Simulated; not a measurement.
# Sn2GdNi2, PBE: a self-consistent calculation at fixed positions

Program: an electronic-structure code (development build), plane waves with its own PAW datasets. The cell is a known structure type with other elements put in, then strained and with its atoms displaced. It was generated, and needn't be a real material.

## Input

Lengths are in Å, energies in eV and positions fractional. Keys for the starting density, mixing and convergence are left out.

```yaml
crystal:
  lattice:
    - [0.00061, 4.404696, -0.002415]
    - [4.409755, 0.00061, 0.004122]
    - [2.200475, 2.205411, -5.029195]
  atoms:
    - { symbol: Sn, position: [0.365134, 0.40906, 0.233715] }
    - { symbol: Sn, position: [0.655594, 0.642644, 0.755627] }
    - { symbol: Gd, position: [0.994066, 0.979916, 0.001613] }
    - { symbol: Ni, position: [0.757902, 0.257341, 0.494717] }
    - { symbol: Ni, position: [0.197244, 0.78333, 0.471159] }
kpoints:
  mp_grid: { grid: [5, 5, 4], shift: [0.0, 0.5, 0.0] }
magnetization:
  spin_polarized: false
scf:
  occupations: { method: fermi_dirac }
  lower_state_search: "off"
hamiltonian:
  pseudopotentials: { kind: paw }
  xc: pbe
basis:
  ecutwfc: 420
```

## Result

- Free energy: -33053.8087 eV per cell, -6610.7617 eV per atom (its zero depends on the PAW datasets)
- Energy extrapolated to zero smearing: -33053.3389 eV per cell
- Valence electrons: 82
- k-points at the start of the run: 51
- Spin: not polarised

Electrons near each atom are the smooth valence density's integral over a sphere (radii in Å: Sn 1.40, Gd 1.40, Ni 1.38). The spheres may overlap, only waves up to 11 Å⁻¹ are summed, and the values aren't ionic charges.

| Atom | Electrons |
|---|---|
| Sn 1 | 12.70 |
| Sn 2 | 12.71 |
| Gd 3 | 15.80 |
| Ni 4 | 17.63 |
| Ni 5 | 17.77 |

Long-wave Fourier components of the smooth valence density, as its integral over the cell times exp(-iG·r), in electrons:

| h k l | d, Å | Re | Im |
|---|---|---|---|
| 0 0 1 | 5.030 | -16.2 | -3.56 |
| 0 1 0 | 4.042 | 0.51 | 3.77 |
| 1 0 1 | 4.037 | -11.6 | -1.09 |
| 0 1 1 | 4.036 | -1.79 | 3.39 |
| 1 0 0 | 4.033 | 6.37 | 2.10 |
| 1 1 1 | 3.117 | -0.06 | -4.86 |
| 1 -1 0 | 3.116 | 1.50 | -6.49 |
| 0 1 -1 | 2.672 | 14.3 | 0.46 |
| 1 0 2 | 2.670 | 24.7 | 3.14 |
| 0 1 2 | 2.667 | 17.0 | -0.03 |
| 1 0 -1 | 2.667 | 17.3 | -0.73 |
| 1 -1 1 | 2.651 | 35.2 | 8.37 |
| 1 1 0 | 2.650 | 33.6 | 2.15 |
| 1 1 2 | 2.649 | 36.3 | 6.43 |

This state isn't known to be the ground state.
